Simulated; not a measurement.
# S4I4Sb4, PBE: a self-consistent calculation at fixed positions

Program: an electronic-structure code (development build), plane waves with its own PAW datasets. The cell is a known structure type with other elements put in, then strained and with its atoms displaced. It was generated, and needn't be a real material.

## Input

Lengths are in Å, energies in eV and positions fractional. Keys for the starting density, mixing and convergence are left out.

```yaml
crystal:
  lattice:
    - [8.758361, -0.267324, 0.033379]
    - [-0.316225, 10.123681, -0.178984]
    - [0.016079, -0.072885, 4.134681]
  atoms:
    - { symbol: S, position: [0.824187, 0.074462, 0.202259] }
    - { symbol: S, position: [0.172381, 0.918288, 0.727216] }
    - { symbol: S, position: [0.304649, 0.425055, 0.247595] }
    - { symbol: S, position: [0.695161, 0.574198, 0.73993] }
    - { symbol: I, position: [0.516095, 0.838799, 0.314865] }
    - { symbol: I, position: [0.475281, 0.169793, 0.778078] }
    - { symbol: I, position: [0.998664, 0.652008, 0.273419] }
    - { symbol: I, position: [0.989154, 0.329199, 0.766228] }
    - { symbol: Sb, position: [0.122239, 0.154601, 0.264007] }
    - { symbol: Sb, position: [0.867221, 0.849129, 0.770476] }
    - { symbol: Sb, position: [0.618841, 0.352304, 0.280639] }
    - { symbol: Sb, position: [0.354391, 0.648183, 0.727396] }
kpoints:
  mp_grid: { grid: [2, 2, 4], shift: [0.0, 0.0, 0.0] }
magnetization:
  spin_polarized: false
scf:
  occupations: { method: fermi_dirac }
  lower_state_search: "off"
hamiltonian:
  pseudopotentials: { kind: paw }
  xc: pbe
basis:
  ecutwfc: 420
```

## Result

- Free energy: -59597.4020 eV per cell, -4966.4502 eV per atom (its zero depends on the PAW datasets)
- Energy extrapolated to zero smearing: -59597.3953 eV per cell
- Valence electrons: 152
- k-points at the start of the run: 12
- Spin: not polarised

Electrons near each atom are the smooth valence density's integral over a sphere (radii in Å: S 1.32, I 1.40, Sb 1.40). The spheres may overlap, only waves up to 11 Å⁻¹ are summed, and the values aren't ionic charges.

| Atom | Electrons |
|---|---|
| S 1 | 5.09 |
| S 2 | 5.06 |
| S 3 | 5.05 |
| S 4 | 5.03 |
| I 5 | 15.04 |
| I 6 | 15.06 |
| I 7 | 15.03 |
| I 8 | 15.05 |
| Sb 9 | 12.74 |
| Sb 10 | 12.71 |
| Sb 11 | 12.72 |
| Sb 12 | 12.68 |

Long-wave Fourier components of the smooth valence density, as its integral over the cell times exp(-iG·r), in electrons:

| h k l | d, Å | Re | Im |
|---|---|---|---|
| 0 1 0 | 10.105 | -1.48 | -1.37 |
| 1 0 0 | 8.746 | 2.22 | -0.51 |
| 1 -1 0 | 6.824 | -0.22 | 0.39 |
| 1 1 0 | 6.420 | -5.31 | 0.80 |
| 0 2 0 | 5.052 | -30.0 | -0.26 |
| 1 -2 0 | 4.496 | 22.6 | 4.66 |
| 2 0 0 | 4.373 | 37.0 | 2.77 |
| 1 2 0 | 4.263 | -21.1 | -2.78 |
| 0 0 1 | 4.133 | -6.11 | 1.08 |
| 2 -1 0 | 4.106 | 23.7 | 4.73 |
| 2 1 0 | 3.926 | -20.8 | -4.61 |
| 0 1 -1 | 3.873 | 1.57 | -8.32 |
| 0 1 1 | 3.779 | 2.25 | -5.81 |
| 1 0 1 | 3.745 | 6.82 | 1.89 |

This state isn't known to be the ground state.
